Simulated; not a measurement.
# Ir2FeC6N6, PBE: a self-consistent calculation at fixed positions

Program: an electronic-structure code (development build), plane waves with its own PAW datasets. The cell is a known structure type with other elements put in, then strained and with its atoms displaced. It was generated, and needn't be a real material.

## Input

Lengths are in Å, energies in eV and positions fractional. Keys for the starting density, mixing and convergence are left out.

```yaml
crystal:
  lattice:
    - [0.192919, 5.011782, 5.011708]
    - [5.042567, 0.066433, 5.138193]
    - [4.987055, 5.082756, 0.121945]
  atoms:
    - { symbol: Ir, position: [0.498733, 0.499604, 0.502091] }
    - { symbol: Ir, position: [0.247466, 0.249174, 0.250522] }
    - { symbol: Fe, position: [0.998899, 0.997657, 0.002642] }
    - { symbol: C, position: [0.810988, 0.184648, 0.19198] }
    - { symbol: C, position: [0.811234, 0.186998, 0.810021] }
    - { symbol: C, position: [0.192157, 0.810376, 0.808073] }
    - { symbol: C, position: [0.193531, 0.808856, 0.193669] }
    - { symbol: C, position: [0.809381, 0.810713, 0.191797] }
    - { symbol: C, position: [0.193131, 0.191516, 0.808275] }
    - { symbol: "N", position: [0.690652, 0.306097, 0.313631] }
    - { symbol: "N", position: [0.686386, 0.313376, 0.692309] }
    - { symbol: "N", position: [0.306668, 0.689049, 0.691205] }
    - { symbol: "N", position: [0.30527, 0.693147, 0.310176] }
    - { symbol: "N", position: [0.691872, 0.689871, 0.308481] }
    - { symbol: "N", position: [0.31123, 0.311053, 0.690957] }
kpoints:
  mp_grid: { grid: [3, 3, 3], shift: [0.5, 0.5, 0.5] }
magnetization:
  spin_polarized: false
scf:
  occupations: { method: fermi_dirac }
  lower_state_search: "off"
hamiltonian:
  pseudopotentials: { kind: paw }
  xc: pbe
basis:
  ecutwfc: 420
```

## Result

- Free energy: -32148.2953 eV per cell, -2143.2197 eV per atom (its zero depends on the PAW datasets)
- Energy extrapolated to zero smearing: -32148.0322 eV per cell
- Valence electrons: 104
- k-points at the start of the run: 14
- Spin: not polarised

Electrons near each atom are the smooth valence density's integral over a sphere (radii in Å: Ir 1.40, Fe 1.40, C 1.06, N 1.02). The spheres may overlap, only waves up to 11 Å⁻¹ are summed, and the values aren't ionic charges.

| Atom | Electrons |
|---|---|
| Ir 1 | 17.45 |
| Ir 2 | 15.28 |
| Fe 3 | 17.43 |
| C 4 | 4.53 |
| C 5 | 4.41 |
| C 6 | 4.60 |
| C 7 | 4.69 |
| C 8 | 4.50 |
| C 9 | 4.48 |
| N 10 | 5.46 |
| N 11 | 5.39 |
| N 12 | 5.53 |
| N 13 | 5.54 |
| N 14 | 5.42 |
| N 15 | 5.46 |

Long-wave Fourier components of the smooth valence density, as its integral over the cell times exp(-iG·r), in electrons:

| h k l | d, Å | Re | Im |
|---|---|---|---|
| 1 1 1 | 5.899 | -2.73 | 14.5 |
| 0 1 0 | 5.795 | -2.00 | -14.1 |
| 0 0 1 | 5.708 | -2.43 | -14.4 |
| 1 0 0 | 5.600 | -1.96 | -14.4 |
| 1 0 1 | 5.013 | 32.9 | -0.62 |
| 1 1 0 | 5.009 | 33.0 | 0.58 |
| 0 1 1 | 4.912 | 32.8 | -0.55 |
| 1 2 1 | 3.599 | 29.7 | 0.29 |
| 1 1 2 | 3.558 | 29.2 | -0.14 |
| 0 1 -1 | 3.547 | 29.2 | 1.01 |
| 2 1 1 | 3.540 | 29.1 | 0.87 |
| 1 -1 0 | 3.461 | 28.8 | 0.00 |
| 1 0 -1 | 3.423 | 28.4 | 0.97 |
| 2 2 1 | 3.064 | 2.48 | -10.1 |

This state isn't known to be the ground state.
